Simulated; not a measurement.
# Th2, r2SCAN: a self-consistent calculation at fixed positions

Program: an electronic-structure code (development build), plane waves with its own PAW datasets. The cell is a known structure type with other elements put in, at an estimated volume. It was generated, and needn't be a real material.

## Input

Lengths are in Å, energies in eV and positions fractional. Keys for the starting density, mixing and convergence are left out.

```yaml
crystal:
  lattice:
    - [3.758473, 0.0, 0.0]
    - [-1.879237, 3.254938, 0.0]
    - [0.0, 0.0, 6.034843]
  atoms:
    - { symbol: Th, position: [0.3333, 0.6667, 0.25] }
    - { symbol: Th, position: [0.6666, 0.3333, 0.75] }
kpoints:
  mp_grid: { grid: [6, 6, 3], shift: [0.0, 0.0, 0.0] }
magnetization:
  spin_polarized: false
scf:
  occupations: { method: gaussian, width: 0.0162 }
  lower_state_search: "off"
hamiltonian:
  pseudopotentials: { kind: paw }
  xc: r2scan
basis:
  ecutwfc: 500
```

## Result

- Free energy: -26488.8435 eV per cell, -13244.4218 eV per atom (its zero depends on the PAW datasets)
- Energy extrapolated to zero smearing: -26488.8431 eV per cell
- Valence electrons: 24
- k-points at the start of the run: 26
- Spin: not polarised

Electrons near each atom are the smooth valence density's integral over a sphere (radii in Å: Th 1.40). The spheres may overlap, only waves up to 11 Å⁻¹ are summed, and the values aren't ionic charges.

| Atom | Electrons |
|---|---|
| Th 1 | 8.50 |
| Th 2 | 8.50 |

Long-wave Fourier components of the smooth valence density, as its integral over the cell times exp(-iG·r), in electrons:

| h k l | d, Å | Re | Im |
|---|---|---|---|
| 0 1 0 | 3.255 | -4.39 | 0.00 |
| 1 0 0 | 3.255 | -4.39 | 0.00 |
| 1 -1 0 | 3.255 | -4.39 | 0.00 |
| 0 0 2 | 3.017 | -7.49 | 0.00 |
| 0 1 1 | 2.865 | 5.76 | 0.00 |
| 0 1 -1 | 2.865 | -5.76 | 0.00 |
| 1 0 1 | 2.865 | -5.75 | 0.00 |
| 1 0 -1 | 2.865 | 5.75 | 0.00 |
| 1 -1 1 | 2.865 | 5.75 | 0.00 |
| 1 -1 -1 | 2.865 | -5.75 | 0.00 |
| 0 1 2 | 2.213 | 1.71 | 0.00 |
| 0 1 -2 | 2.213 | 1.71 | 0.00 |
| 1 0 2 | 2.213 | 1.71 | 0.00 |
| 1 0 -2 | 2.213 | 1.71 | 0.00 |

This state isn't known to be the ground state.
